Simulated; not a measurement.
# CuCrS2, r2SCAN: a self-consistent calculation at fixed positions

Program: an electronic-structure code (development build), plane waves with its own PAW datasets. The cell matches entry 9012112 of the Crystallography Open Database, at 0.999 times its volume per atom.

## Input

Lengths are in Å, energies in eV and positions fractional. Keys for the starting density, mixing and convergence are left out.

```yaml
crystal:
  lattice:
    - [1.7357455, 1.00213212, 6.20299102]
    - [-1.7357455, 1.00213212, 6.20299102]
    - [0.0, -2.00426425, 6.20299102]
  atoms:
    - { symbol: Cu, position: [0.1475, 0.1475, 0.1475] }
    - { symbol: Cr, position: [0.0, 0.0, 0.0] }
    - { symbol: S, position: [0.2661, 0.2661, 0.2661] }
    - { symbol: S, position: [0.7417, 0.7417, 0.7417] }
kpoints:
  mp_grid: { grid: [6, 6, 6], shift: [0.5, 0.5, 0.5] }
magnetization:
  spin_polarized: false
scf:
  occupations: { method: fermi_dirac, width: 0.0214 }
  lower_state_search: "off"
hamiltonian:
  pseudopotentials: { kind: paw }
  xc: r2scan
basis:
  ecutwfc: 500
```

## Result

- Free energy: -11826.7289 eV per cell, -2956.6822 eV per atom (its zero depends on the PAW datasets)
- Energy extrapolated to zero smearing: -11826.7217 eV per cell
- Valence electrons: 45
- k-points at the start of the run: 28
- Spin: not polarised

Electrons near each atom are the smooth valence density's integral over a sphere (radii in Å: Cu 1.40, Cr 1.40, S 1.32). The spheres may overlap, only waves up to 11 Å⁻¹ are summed, and the values aren't ionic charges.

| Atom | Electrons |
|---|---|
| Cu 1 | 18.60 |
| Cr 2 | 13.48 |
| S 3 | 5.53 |
| S 4 | 5.55 |

Long-wave Fourier components of the smooth valence density, as its integral over the cell times exp(-iG·r), in electrons:

| h k l | d, Å | Re | Im |
|---|---|---|---|
| 1 1 1 | 6.203 | -1.78 | -6.37 |
| 2 2 2 | 3.102 | 15.7 | 10.5 |
| 0 0 1 | 2.968 | 17.6 | -11.6 |
| 0 1 0 | 2.968 | 17.6 | -11.6 |
| 1 0 0 | 2.968 | 17.6 | -11.6 |
| 0 1 1 | 2.861 | 0.34 | -13.4 |
| 1 0 1 | 2.861 | 0.34 | -13.4 |
| 1 1 0 | 2.861 | 0.34 | -13.4 |
| 1 1 2 | 2.525 | 0.36 | 6.82 |
| 2 1 1 | 2.525 | 0.36 | 6.82 |
| 1 2 1 | 2.525 | 0.36 | 6.82 |
| 2 1 2 | 2.339 | 5.59 | 12.9 |
| 2 2 1 | 2.339 | 5.59 | 12.9 |
| 1 2 2 | 2.339 | 5.59 | 12.9 |

This state isn't known to be the ground state.
